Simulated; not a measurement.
# Cl2Bi2O2, revPBE: a self-consistent calculation at fixed positions

Program: an electronic-structure code (development build), plane waves with its own PAW datasets. The cell is a crystal's, with a point defect. It was generated, and needn't be a real material.

## Input

Lengths are in Å, energies in eV and positions fractional. Keys for the starting density, mixing and convergence are left out.

```yaml
crystal:
  lattice:
    - [4.031657, -0.034956, 0.001332]
    - [-0.034956, 3.777902, 0.06809]
    - [0.002522, 0.128953, 7.602911]
  atoms:
    - { symbol: Cl, position: [0.029799, 0.497372, 0.170661] }
    - { symbol: Bi, position: [0.539947, 0.98435, 0.840661] }
    - { symbol: O, position: [0.99052, 0.993683, 0.990984] }
    - { symbol: O, position: [0.513482, 0.496244, 0.003503] }
    - { symbol: Bi, position: [0.980309, 0.529082, 0.640223] }
    - { symbol: Cl, position: [0.478732, 0.993676, 0.349632] }
kpoints:
  mp_grid: { grid: [5, 5, 3], shift: [0.0, 0.0, 0.0] }
magnetization:
  spin_polarized: false
scf:
  occupations: { method: methfessel_paxton, width: 0.0519 }
  lower_state_search: "off"
hamiltonian:
  pseudopotentials: { kind: paw }
  xc: revpbe
basis:
  ecutwfc: 420
```

## Result

- Free energy: -28109.5042 eV per cell, -4684.9174 eV per atom (its zero depends on the PAW datasets)
- Energy extrapolated to zero smearing: -28109.5042 eV per cell
- Valence electrons: 56
- k-points at the start of the run: 38
- Spin: not polarised

Electrons near each atom are the smooth valence density's integral over a sphere (radii in Å: Cl 1.28, Bi 1.40, O 0.95). The spheres may overlap, only waves up to 11 Å⁻¹ are summed, and the values aren't ionic charges.

| Atom | Electrons |
|---|---|
| Cl 1 | 5.91 |
| Bi 2 | 12.87 |
| O 3 | 5.48 |
| O 4 | 5.49 |
| Bi 5 | 12.69 |
| Cl 6 | 6.05 |

Long-wave Fourier components of the smooth valence density, as the integral over the cell of the density times exp(-iG·r), in electrons:

| h k l | d, Å | Re | Im |
|---|---|---|---|
| 0 0 1 | 7.599 | 9.48 | 10.9 |
| 1 0 0 | 4.031 | 0.07 | 2.98 |
| 0 0 2 | 3.800 | 0.06 | 0.24 |
| 0 1 0 | 3.776 | 0.23 | 2.86 |
| 1 0 1 | 3.563 | -9.97 | 0.91 |
| 1 0 -1 | 3.559 | -2.10 | 1.44 |
| 0 1 1 | 3.429 | 3.96 | 0.69 |
| 0 1 -1 | 3.335 | 7.64 | -1.90 |
| 1 -1 0 | 2.781 | -11.2 | 0.24 |
| 1 0 2 | 2.767 | 0.11 | -17.9 |
| 1 0 -2 | 2.763 | 1.70 | 18.0 |
| 1 1 0 | 2.731 | -11.5 | 1.61 |
| 0 1 2 | 2.726 | -0.58 | 18.5 |
| 1 -1 -1 | 2.633 | 9.14 | 8.10 |

This state isn't known to be the ground state.
